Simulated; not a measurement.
# Cs2I2Ag2Cl2Br, PBE: a self-consistent calculation at fixed positions

Program: an electronic-structure code (development build), plane waves with its own PAW datasets. The cell is a crystal's, with a point defect. It was generated, and needn't be a real material.

## Input

Lengths are in Å, energies in eV and positions fractional. Keys for the starting density, mixing and convergence are left out.

```yaml
crystal:
  lattice:
    - [4.988185, -0.071126, -0.202733]
    - [2.609378, -8.382079, -0.044874]
    - [0.320533, 0.055105, -8.04343]
  atoms:
    - { symbol: Cs, position: [0.394679, 0.199744, 0.252676] }
    - { symbol: Cs, position: [0.616838, 0.793513, 0.751556] }
    - { symbol: I, position: [0.296236, 0.410484, 0.755774] }
    - { symbol: I, position: [0.699338, 0.594348, 0.255594] }
    - { symbol: Ag, position: [0.863273, 0.235492, 0.745796] }
    - { symbol: Ag, position: [0.108598, 0.776559, 0.244684] }
    - { symbol: Cl, position: [0.009433, 0.993426, 0.497404] }
    - { symbol: Cl, position: [0.005314, 0.000269, 0.000849] }
    - { symbol: Br, position: [0.771887, 0.439189, 0.494499] }
kpoints:
  mp_grid: { grid: [4, 2, 3], shift: [0.5, 0.5, 0.0] }
magnetization:
  spin_polarized: false
scf:
  occupations: { method: cold, width: 0.023 }
  lower_state_search: "off"
hamiltonian:
  pseudopotentials: { kind: paw }
  xc: pbe
total_charge: 1
basis:
  ecutwfc: 420
```

## Result

- Free energy: -46502.3742 eV per cell, -5166.9305 eV per atom (its zero depends on the PAW datasets)
- Energy extrapolated to zero smearing: -46502.3742 eV per cell
- Valence electrons: 110
- k-points at the start of the run: 12
- Spin: not polarised

Electrons near each atom are the smooth valence density's integral over a sphere (radii in Å: Cs 1.40, I 1.40, Ag 1.40, Cl 1.28, Br 1.40). The spheres may overlap, only waves up to 11 Å⁻¹ are summed, and the values aren't ionic charges.

| Atom | Electrons |
|---|---|
| Cs 1 | 6.66 |
| Cs 2 | 6.66 |
| I 3 | 15.06 |
| I 4 | 15.13 |
| Ag 5 | 17.85 |
| Ag 6 | 17.83 |
| Cl 7 | 6.16 |
| Cl 8 | 6.15 |
| Br 9 | 6.23 |

Long-wave Fourier components of the smooth valence density, as its integral over the cell times exp(-iG·r), in electrons:

| h k l | d, Å | Re | Im |
|---|---|---|---|
| 0 1 0 | 8.343 | -10.0 | -1.83 |
| 0 0 1 | 8.023 | -6.05 | -0.20 |
| 0 1 -1 | 5.828 | -31.6 | 4.20 |
| 0 1 1 | 5.739 | 41.6 | 0.46 |
| 1 1 0 | 4.806 | 20.4 | -3.37 |
| 1 0 0 | 4.730 | 17.6 | 6.22 |
| 1 1 1 | 4.263 | -1.38 | 6.30 |
| 1 0 1 | 4.227 | -3.42 | -7.19 |
| 0 2 0 | 4.172 | -13.9 | 5.12 |
| 0 0 2 | 4.011 | -49.8 | 0.66 |
| 1 1 -1 | 3.995 | -0.50 | 4.65 |
| 1 0 -1 | 3.937 | 2.48 | -3.83 |
| 1 2 0 | 3.762 | 12.3 | 2.62 |
| 0 2 -1 | 3.725 | 16.4 | -1.75 |

This state isn't known to be the ground state.
